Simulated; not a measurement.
# Sn6Rh6Tm6, PBE: a self-consistent calculation at fixed positions

Program: an electronic-structure code (development build), plane waves with its own PAW datasets. The cell is a slab in vacuum. It was generated, and needn't be a real material.

## Input

Lengths are in Å, energies in eV and positions fractional. Keys for the starting density, mixing and convergence are left out.

```yaml
crystal:
  lattice:
    - [3.821849, 0.0, 0.0]
    - [-0.00867, -7.743198, 0.0]
    - [0.0, 0.0, 28.95968509]
  atoms:
    - { symbol: Sn, position: [0.504469, 0.705007, 0.46906175] }
    - { symbol: Sn, position: [0.567203, 0.209544, 0.70648852] }
    - { symbol: Sn, position: [0.461885, 0.192373, 0.36236845] }
    - { symbol: Sn, position: [0.499388, 0.707567, 0.59691009] }
    - { symbol: Sn, position: [0.510485, 0.797868, 0.30235696] }
    - { symbol: Sn, position: [0.548912, 0.298186, 0.52858585] }
    - { symbol: Rh, position: [0.494627, 0.560785, 0.37894599] }
    - { symbol: Rh, position: [0.491123, 0.100761, 0.61820027] }
    - { symbol: Rh, position: [0.506631, 0.081125, 0.45761189] }
    - { symbol: Rh, position: [0.510959, 0.592679, 0.690789] }
    - { symbol: Tm, position: [0.986538, 0.885567, 0.39801194] }
    - { symbol: Tm, position: [0.977655, 0.370892, 0.63300871] }
    - { symbol: Tm, position: [0.029686, 0.356906, 0.43472961] }
    - { symbol: Tm, position: [0.99683, 0.886139, 0.67379208] }
    - { symbol: Tm, position: [0.007903, 0.468778, 0.30132549] }
    - { symbol: Tm, position: [0.032853, 0.989873, 0.5312347] }
    - { symbol: Rh, position: [0.015398, 0.07288, 0.29351148] }
    - { symbol: Rh, position: [0.021832, 0.575153, 0.53421487] }
kpoints:
  mp_grid: { grid: [5, 3, 1], shift: [0.0, 0.5, 0.0] }
magnetization:
  spin_polarized: false
scf:
  occupations: { method: fermi_dirac }
  lower_state_search: "off"
hamiltonian:
  pseudopotentials: { kind: paw }
  xc: pbe
efield:
  axis: 3
  dipole_correction: true
basis:
  ecutwfc: 420
```

## Result

- Free energy: -152038.4140 eV per cell, -8446.5786 eV per atom (its zero depends on the PAW datasets)
- Energy extrapolated to zero smearing: -152037.1655 eV per cell
- Valence electrons: 324
- k-points at the start of the run: 8
- Spin: not polarised

Electrons near each atom are the smooth valence density's integral over a sphere (radii in Å: Sn 1.40, Rh 1.40, Tm 1.40). The spheres may overlap, only waves up to 11 Å⁻¹ are summed, and the values aren't ionic charges.

| Atom | Electrons |
|---|---|
| Sn 1 | 12.27 |
| Sn 2 | 12.22 |
| Sn 3 | 12.31 |
| Sn 4 | 12.23 |
| Sn 5 | 12.21 |
| Sn 6 | 12.31 |
| Rh 7 | 16.19 |
| Rh 8 | 16.19 |
| Rh 9 | 16.29 |
| Rh 10 | 16.02 |
| Tm 11 | 20.88 |
| Tm 12 | 20.90 |
| Tm 13 | 20.92 |
| Tm 14 | 20.86 |
| Tm 15 | 20.85 |
| Tm 16 | 20.87 |
| Rh 17 | 15.99 |
| Rh 18 | 16.17 |

Long-wave Fourier components of the smooth valence density, as the integral over the cell of the density times exp(-iG·r), in electrons:

| h k l | d, Å | Re | Im |
|---|---|---|---|
| 0 0 1 | 28.960 | -219 | -6.95 |
| 0 0 2 | 14.480 | 20.2 | 3.41 |
| 0 0 3 | 9.653 | 74.9 | -0.34 |
| 0 1 0 | 7.743 | 4.19 | -8.96 |
| 0 1 1 | 7.480 | -4.45 | 10.0 |
| 0 1 -1 | 7.480 | -5.36 | 3.50 |
| 0 0 4 | 7.240 | -25.3 | 11.5 |
| 0 1 2 | 6.828 | 6.33 | -7.02 |
| 0 1 -2 | 6.828 | 7.17 | 0.19 |
| 0 1 3 | 6.040 | -7.15 | 1.49 |
| 0 1 -3 | 6.040 | -8.58 | 2.62 |
| 0 0 5 | 5.792 | -41.7 | -24.1 |
| 0 1 4 | 5.288 | 6.78 | 6.17 |
| 0 1 -4 | 5.288 | 4.77 | -5.40 |

This state isn't known to be the ground state. Spin polarisation was switched off, and a magnetic state may lie much lower.
